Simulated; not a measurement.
# Ir8B8Y3Dy, r2SCAN +U: a self-consistent calculation at fixed positions

Program: an electronic-structure code (development build), plane waves with its own PAW datasets. The cell is a crystal's, with a point defect. It was generated, and needn't be a real material.

## Input

Lengths are in Å, energies in eV and positions fractional. Keys for the starting density, mixing and convergence are left out.

```yaml
crystal:
  lattice:
    - [5.105095, 4.467826, 5.447339]
    - [0.086927, -4.727382, 2.850475]
    - [5.250869, -0.072229, -2.802884]
  atoms:
    - { symbol: Ir, position: [0.367582, 0.136003, 0.651904], spin: 1.0 }
    - { symbol: Ir, position: [0.873808, 0.614549, 0.116407], spin: 1.0 }
    - { symbol: Ir, position: [0.000868, 0.752017, 0.524538], spin: 1.0 }
    - { symbol: Ir, position: [0.5047, 0.235313, 0.001785], spin: 1.0 }
    - { symbol: Ir, position: [0.122485, 0.390253, 0.904954], spin: 1.0 }
    - { symbol: Ir, position: [0.606411, 0.898453, 0.40236], spin: 1.0 }
    - { symbol: Ir, position: [0.515294, 0.769334, 0.004449], spin: 1.0 }
    - { symbol: Ir, position: [0.003103, 0.238573, 0.498233], spin: 1.0 }
    - { symbol: B, position: [0.345234, 0.461846, 0.907474] }
    - { symbol: B, position: [0.848068, 0.913289, 0.403391] }
    - { symbol: B, position: [0.029619, 0.420905, 0.194966] }
    - { symbol: B, position: [0.535439, 0.938658, 0.722535] }
    - { symbol: B, position: [0.162144, 0.048151, 0.605737] }
    - { symbol: B, position: [0.653825, 0.546095, 0.089225] }
    - { symbol: B, position: [0.477556, 0.079769, 0.286683] }
    - { symbol: B, position: [0.968157, 0.570791, 0.787076] }
    - { symbol: "Y", position: [0.183842, 0.945047, 0.048434] }
    - { symbol: "Y", position: [0.677646, 0.436918, 0.594684] }
    - { symbol: "Y", position: [0.305128, 0.542368, 0.42804] }
    - { symbol: Dy, position: [0.819719, 0.075452, 0.963122], spin: 5.0 }
kpoints:
  mp_grid: { grid: [2, 4, 3], shift: [0.0, 0.0, 0.5] }
magnetization:
  spin_polarized: true
scf:
  occupations: { method: fermi_dirac, width: 0.0283 }
hamiltonian:
  pseudopotentials: { kind: paw }
  xc: r2scan
  hubbard: { projectors: atomic, sites: [{ species: Dy, l: f, u_eff: 6.49 }] }
basis:
  ecutwfc: 500
```

## Result

- Free energy: -119050.5650 eV per cell, -5952.5283 eV per atom (its zero depends on the PAW datasets)
- Energy extrapolated to zero smearing: -119050.5544 eV per cell
- Valence electrons: 213
- k-points at the start of the run: 14
- Spin: collinear

Electrons near each atom are the smooth valence density's integral over a sphere (radii in Å: Ir 1.40, B 1.15, Y 1.40, Dy 1.40). The spheres may overlap, only waves up to 11 Å⁻¹ are summed, and the values aren't ionic charges. The spin moments are the program's own, from other spheres that don't overlap.

| Atom | Electrons | Spin moment, μB |
|---|---|---|
| Ir 1 | 16.96 | 0.01 |
| Ir 2 | 16.95 | 0.00 |
| Ir 3 | 16.62 | 0.01 |
| Ir 4 | 16.77 | 0.00 |
| Ir 5 | 17.13 | 0.01 |
| Ir 6 | 16.93 | 0.00 |
| Ir 7 | 16.71 | 0.01 |
| Ir 8 | 16.45 | 0.00 |
| B 9 | 3.37 | 0.00 |
| B 10 | 3.31 | 0.00 |
| B 11 | 3.97 | 0.00 |
| B 12 | 3.81 | 0.00 |
| B 13 | 3.53 | 0.00 |
| B 14 | 3.43 | 0.00 |
| B 15 | 3.58 | 0.00 |
| B 16 | 3.59 | 0.00 |
| Y 17 | 8.92 | 0.03 |
| Y 18 | 8.90 | 0.02 |
| Y 19 | 8.87 | 0.02 |
| Dy 20 | 17.79 | 5.10 |

Eigenvalues of the Hubbard occupation matrices (spin up; spin down):

- Dy 20 4f: 1.00 1.00 1.00 1.00 1.00 1.00 1.00; 0.00 0.01 0.01 0.01 0.01 1.00 1.00

Long-wave Fourier components of the smooth valence density, as its integral over the cell times exp(-iG·r), in electrons:

| h k l | d, Å | Re | Im |
|---|---|---|---|
| 1 0 0 | 8.477 | 3.59 | 7.54 |
| 0 0 1 | 5.692 | 13.3 | 6.16 |
| 0 1 0 | 5.377 | 10.2 | -7.55 |
| 1 0 1 | 5.232 | 2.81 | 8.72 |
| 1 -1 0 | 4.675 | -3.89 | 7.37 |
| 1 1 0 | 4.417 | -34.0 | 6.70 |
| 0 1 -1 | 4.373 | -27.5 | -7.66 |
| 1 0 -1 | 4.343 | -26.0 | 8.10 |
| 1 -1 1 | 4.256 | 1.34 | 8.69 |
| 2 0 0 | 4.239 | 33.1 | 1.52 |
| 2 0 1 | 3.779 | -7.45 | 3.65 |
| 1 1 -1 | 3.599 | 3.72 | 1.64 |
| 0 1 1 | 3.566 | 17.4 | -2.57 |
| 2 -1 0 | 3.435 | -3.57 | -0.48 |

This state isn't known to be the ground state. An open f shell has many self-consistent states, and a run often ends in a higher one.
